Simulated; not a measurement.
# Te2RuPt, PBE: a self-consistent calculation at fixed positions

Program: an electronic-structure code (development build), plane waves with its own PAW datasets. The cell is a known structure type with other elements put in, at an estimated volume. It was generated, and needn't be a real material.

## Input

Lengths are in Å, energies in eV and positions fractional. Keys for the starting density, mixing and convergence are left out.

```yaml
crystal:
  lattice:
    - [3.04488, 0.0, 0.0]
    - [0.0, 3.952488, 0.0]
    - [0.0, 0.0, 6.709471]
  atoms:
    - { symbol: Te, position: [0.5, 0.5, 0.779] }
    - { symbol: Ru, position: [0.5, 0.0, 0.539] }
    - { symbol: Pt, position: [0.0, 0.5, 0.462] }
    - { symbol: Te, position: [0.0, 0.0, 0.22] }
kpoints:
  mp_grid: { grid: [6, 5, 3], shift: [0.5, 0.5, 0.5] }
magnetization:
  spin_polarized: false
scf:
  occupations: { method: cold, width: 0.0351 }
  lower_state_search: "off"
hamiltonian:
  pseudopotentials: { kind: paw }
  xc: pbe
basis:
  ecutwfc: 420
```

## Result

- Free energy: -32359.8638 eV per cell, -8089.9660 eV per atom (its zero depends on the PAW datasets)
- Energy extrapolated to zero smearing: -32359.8640 eV per cell
- Valence electrons: 66
- k-points at the start of the run: 18
- Spin: not polarised

Electrons near each atom are the smooth valence density's integral over a sphere (radii in Å: Te 1.40, Ru 1.40, Pt 1.40). The spheres may overlap, only waves up to 11 Å⁻¹ are summed, and the values aren't ionic charges.

| Atom | Electrons |
|---|---|
| Te 1 | 14.37 |
| Ru 2 | 15.76 |
| Pt 3 | 17.64 |
| Te 4 | 14.35 |

Long-wave Fourier components of the smooth valence density, as its integral over the cell times exp(-iG·r), in electrons:

| h k l | d, Å | Re | Im |
|---|---|---|---|
| 0 0 1 | 6.710 | -24.4 | -0.30 |
| 0 1 0 | 3.953 | -1.47 | 0.00 |
| 0 1 1 | 3.405 | 1.34 | -14.8 |
| 0 1 -1 | 3.405 | 1.34 | 14.8 |
| 0 0 2 | 3.355 | 0.89 | 0.40 |
| 1 0 0 | 3.045 | 1.16 | 0.00 |
| 1 0 1 | 2.773 | -0.96 | -21.7 |
| 1 0 -1 | 2.773 | -0.96 | 21.7 |
| 0 1 2 | 2.558 | -0.90 | -13.9 |
| 0 1 -2 | 2.558 | -0.90 | 13.9 |
| 1 1 0 | 2.412 | -1.03 | 0.00 |
| 1 -1 0 | 2.412 | -1.03 | 0.00 |
| 1 1 1 | 2.270 | 17.0 | 0.15 |
| 1 1 -1 | 2.270 | 17.0 | -0.15 |

This state isn't known to be the ground state.
